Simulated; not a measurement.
# Li4Si2O6, PBE: a self-consistent calculation at fixed positions

Program: an electronic-structure code (development build), plane waves with its own PAW datasets. The cell is strained, with displaced atoms. It was generated, and needn't be a real material.

## Input

Lengths are in Å, energies in eV and positions fractional. Keys for the starting density, mixing and convergence are left out.

```yaml
crystal:
  lattice:
    - [-0.000513, 5.37859, 0.00526]
    - [4.668417, -2.689741, -0.006538]
    - [0.003868, -0.004525, -4.630139]
  atoms:
    - { symbol: Li, position: [0.511755, 0.333269, 0.018869] }
    - { symbol: Li, position: [0.492551, 0.647627, 0.524667] }
    - { symbol: Li, position: [0.14936, 0.657847, 0.003072] }
    - { symbol: Li, position: [0.823695, 0.334687, 0.507291] }
    - { symbol: Si, position: [0.188371, 0.998872, 0.520393] }
    - { symbol: Si, position: [0.785561, 0.998841, 0.000759] }
    - { symbol: O, position: [0.462458, 0.294879, 0.598754] }
    - { symbol: O, position: [0.56874, 0.728801, 0.043373] }
    - { symbol: O, position: [0.165325, 0.702887, 0.564779] }
    - { symbol: O, position: [0.832805, 0.294359, 0.086873] }
    - { symbol: O, position: [0.118976, 0.996836, 0.138099] }
    - { symbol: O, position: [0.868615, 0.001568, 0.655737] }
kpoints:
  mp_grid: { grid: [4, 4, 4], shift: [0.5, 0.0, 0.5] }
magnetization:
  spin_polarized: false
scf:
  occupations: { method: fermi_dirac }
  lower_state_search: "off"
hamiltonian:
  pseudopotentials: { kind: paw }
  xc: pbe
basis:
  ecutwfc: 420
```

## Result

- Free energy: -5507.4192 eV per cell, -458.9516 eV per atom (its zero depends on the PAW datasets)
- Energy extrapolated to zero smearing: -5507.4192 eV per cell
- Valence electrons: 56
- k-points at the start of the run: 32
- Spin: not polarised

Electrons near each atom are the smooth valence density's integral over a sphere (radii in Å: Li 1.40, Si 1.40, O 0.95). The spheres may overlap, only waves up to 11 Å⁻¹ are summed, and the values aren't ionic charges.

| Atom | Electrons |
|---|---|
| Li 1 | 3.70 |
| Li 2 | 3.55 |
| Li 3 | 3.49 |
| Li 4 | 3.74 |
| Si 5 | 6.59 |
| Si 6 | 8.44 |
| O 7 | 5.88 |
| O 8 | 6.08 |
| O 9 | 5.89 |
| O 10 | 5.93 |
| O 11 | 5.79 |
| O 12 | 5.90 |

Long-wave Fourier components of the smooth valence density, as the integral over the cell of the density times exp(-iG·r), in electrons:

| h k l | d, Å | Re | Im |
|---|---|---|---|
| 0 1 0 | 4.668 | 4.75 | 0.01 |
| 1 -1 0 | 4.661 | 1.51 | -0.19 |
| 1 0 0 | 4.660 | 1.92 | 1.73 |
| 0 0 1 | 4.630 | 1.05 | 1.77 |
| 0 1 1 | 3.290 | 0.72 | 0.26 |
| 1 -1 -1 | 3.289 | 2.14 | 2.78 |
| 1 0 -1 | 3.286 | 0.24 | 7.18 |
| 0 1 -1 | 3.285 | 1.68 | 0.51 |
| 1 0 1 | 3.283 | -0.37 | 3.52 |
| 1 -1 1 | 3.281 | -0.28 | 5.54 |
| 1 -2 0 | 2.694 | 16.3 | 0.38 |
| 1 1 0 | 2.693 | 14.9 | 0.85 |
| 2 -1 0 | 2.689 | -17.1 | 0.46 |
| 0 2 0 | 2.334 | -8.05 | 0.85 |

This state isn't known to be the ground state.
